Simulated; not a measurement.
# Sm2Al2O8, r2SCAN: a self-consistent calculation at fixed positions

Program: an electronic-structure code (development build), plane waves with its own PAW datasets. The cell is a known structure type with other elements put in, at an estimated volume. It was generated, and needn't be a real material.

## Input

Lengths are in Å, energies in eV and positions fractional. Keys for the starting density, mixing and convergence are left out.

```yaml
crystal:
  lattice:
    - [-3.646243, 3.646243, 3.196283]
    - [3.646243, -3.646243, 3.196283]
    - [3.646243, 3.646243, -3.196283]
  atoms:
    - { symbol: Sm, position: [0.0, 0.0, 0.0] }
    - { symbol: Sm, position: [0.75, 0.25, 0.5] }
    - { symbol: Al, position: [0.5, 0.5, 0.0] }
    - { symbol: Al, position: [0.25, 0.75, 0.5] }
    - { symbol: O, position: [0.514, 0.332, 0.182] }
    - { symbol: O, position: [0.082, 0.4, 0.318] }
    - { symbol: O, position: [0.15, 0.332, 0.818] }
    - { symbol: O, position: [0.082, 0.764, 0.682] }
    - { symbol: O, position: [0.236, 0.918, 0.318] }
    - { symbol: O, position: [0.668, 0.486, 0.818] }
    - { symbol: O, position: [0.6, 0.918, 0.682] }
    - { symbol: O, position: [0.668, 0.85, 0.182] }
kpoints:
  mp_grid: { grid: [4, 4, 4], shift: [0.0, 0.0, 0.0] }
magnetization:
  spin_polarized: false
scf:
  occupations: { method: fermi_dirac, width: 0.0321 }
  lower_state_search: standard
hamiltonian:
  pseudopotentials: { kind: paw }
  xc: r2scan
basis:
  ecutwfc: 500
```

## Result

- Free energy: -22143.9630 eV per cell, -1845.3303 eV per atom (its zero depends on the PAW datasets)
- Energy extrapolated to zero smearing: -22143.9297 eV per cell
- Valence electrons: 86
- k-points at the start of the run: 36 (the crystal's symmetry wasn't imposed)
- Spin: not polarised

Electrons near each atom are the smooth valence density's integral over a sphere (radii in Å: Sm 1.40, Al 1.40, O 0.95). The spheres may overlap, only waves up to 11 Å⁻¹ are summed, and the values aren't ionic charges.

| Atom | Electrons |
|---|---|
| Sm 1 | 13.47 |
| Sm 2 | 13.47 |
| Al 3 | 5.15 |
| Al 4 | 5.15 |
| O 5 | 5.67 |
| O 6 | 5.67 |
| O 7 | 5.67 |
| O 8 | 5.67 |
| O 9 | 5.67 |
| O 10 | 5.67 |
| O 11 | 5.67 |
| O 12 | 5.67 |

Long-wave Fourier components of the smooth valence density, as its integral over the cell times exp(-iG·r), in electrons:

| h k l | d, Å | Re | Im |
|---|---|---|---|
| 0 1 0 | 4.807 | 8.42 | -8.39 |
| 0 1 -1 | 4.807 | 8.39 | 8.42 |
| 1 0 0 | 4.807 | 8.39 | 8.42 |
| 1 0 -1 | 4.807 | 8.42 | -8.39 |
| 1 -1 1 | 3.646 | 28.5 | 0.00 |
| 1 -1 -1 | 3.646 | 28.5 | 0.00 |
| 1 0 1 | 2.905 | 0.65 | -0.64 |
| 0 1 1 | 2.905 | 0.64 | 0.65 |
| 0 1 -2 | 2.905 | 0.65 | -0.64 |
| 1 0 -2 | 2.905 | 0.64 | 0.65 |
| 1 -2 1 | 2.905 | 0.65 | 0.64 |
| 2 -1 0 | 2.905 | 0.65 | -0.64 |
| 2 -1 -1 | 2.905 | 0.64 | 0.65 |
| 1 -2 0 | 2.905 | 0.64 | -0.65 |

This state isn't known to be the ground state.
